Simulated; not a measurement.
# Br4S4, a composed functional: a self-consistent calculation at fixed positions

Program: an electronic-structure code (development build), plane waves with its own PAW datasets. The cell is strained, with displaced atoms. It was generated, and needn't be a real material.

## Input

Lengths are in Å, energies in eV and positions fractional. Keys for the starting density, mixing and convergence are left out.

```yaml
crystal:
  lattice:
    - [-13.445257, 0.096671, -0.06688]
    - [0.037324, -3.293128, 2.548435]
    - [-0.01132, 3.343937, 2.614192]
  atoms:
    - { symbol: Br, position: [0.857999, 0.99228, 0.026276] }
    - { symbol: Br, position: [0.164538, 0.030779, 0.948784] }
    - { symbol: Br, position: [0.654047, 0.510196, 0.581194] }
    - { symbol: Br, position: [0.331545, 0.591378, 0.463003] }
    - { symbol: S, position: [0.95086, 0.170923, 0.436939] }
    - { symbol: S, position: [0.05418, 0.406712, 0.154253] }
    - { symbol: S, position: [0.532436, 0.644487, 0.893205] }
    - { symbol: S, position: [0.445643, 0.933478, 0.727767] }
kpoints:
  mp_grid: { grid: [2, 5, 5], shift: [0.0, 0.5, 0.0] }
magnetization:
  spin_polarized: false
scf:
  occupations: { method: fermi_dirac }
  lower_state_search: "off"
hamiltonian:
  pseudopotentials: { kind: paw }
  xc: { exchange: r2scan, correlation: pbe }
total_charge: 2
basis:
  ecutwfc: 500
```

## Result

- Free energy: -14796.3258 eV per cell, -1849.5407 eV per atom (its zero depends on the PAW datasets)
- Energy extrapolated to zero smearing: -14796.1902 eV per cell
- Valence electrons: 50
- k-points at the start of the run: 26
- Spin: not polarised

Electrons near each atom are the smooth valence density's integral over a sphere (radii in Å: Br 1.40, S 1.32). The spheres may overlap, only waves up to 11 Å⁻¹ are summed, and the values aren't ionic charges.

| Atom | Electrons |
|---|---|
| Br 1 | 6.03 |
| Br 2 | 5.93 |
| Br 3 | 6.06 |
| Br 4 | 5.97 |
| S 5 | 5.20 |
| S 6 | 5.12 |
| S 7 | 5.52 |
| S 8 | 5.43 |

Long-wave Fourier components of the smooth valence density, as its integral over the cell times exp(-iG·r), in electrons:

| h k l | d, Å | Re | Im |
|---|---|---|---|
| 1 0 0 | 13.444 | 0.38 | -1.79 |
| 2 0 0 | 6.722 | 7.23 | 1.01 |
| 3 0 0 | 4.481 | -0.43 | 1.76 |
| 0 0 1 | 4.114 | 1.41 | 3.15 |
| 0 1 0 | 4.035 | 0.40 | 1.10 |
| 1 0 1 | 3.935 | 4.32 | -10.3 |
| 1 0 -1 | 3.933 | 5.63 | 9.28 |
| 1 -1 0 | 3.883 | 5.24 | 9.43 |
| 1 1 0 | 3.847 | 7.31 | -10.7 |
| 2 0 1 | 3.510 | 3.19 | -2.80 |
| 2 0 -1 | 3.507 | -0.32 | -4.00 |
| 2 -1 0 | 3.486 | 1.47 | 7.01 |
| 2 1 0 | 3.434 | -1.32 | 4.78 |
| 4 0 0 | 3.361 | -4.73 | 1.40 |

This state isn't known to be the ground state.
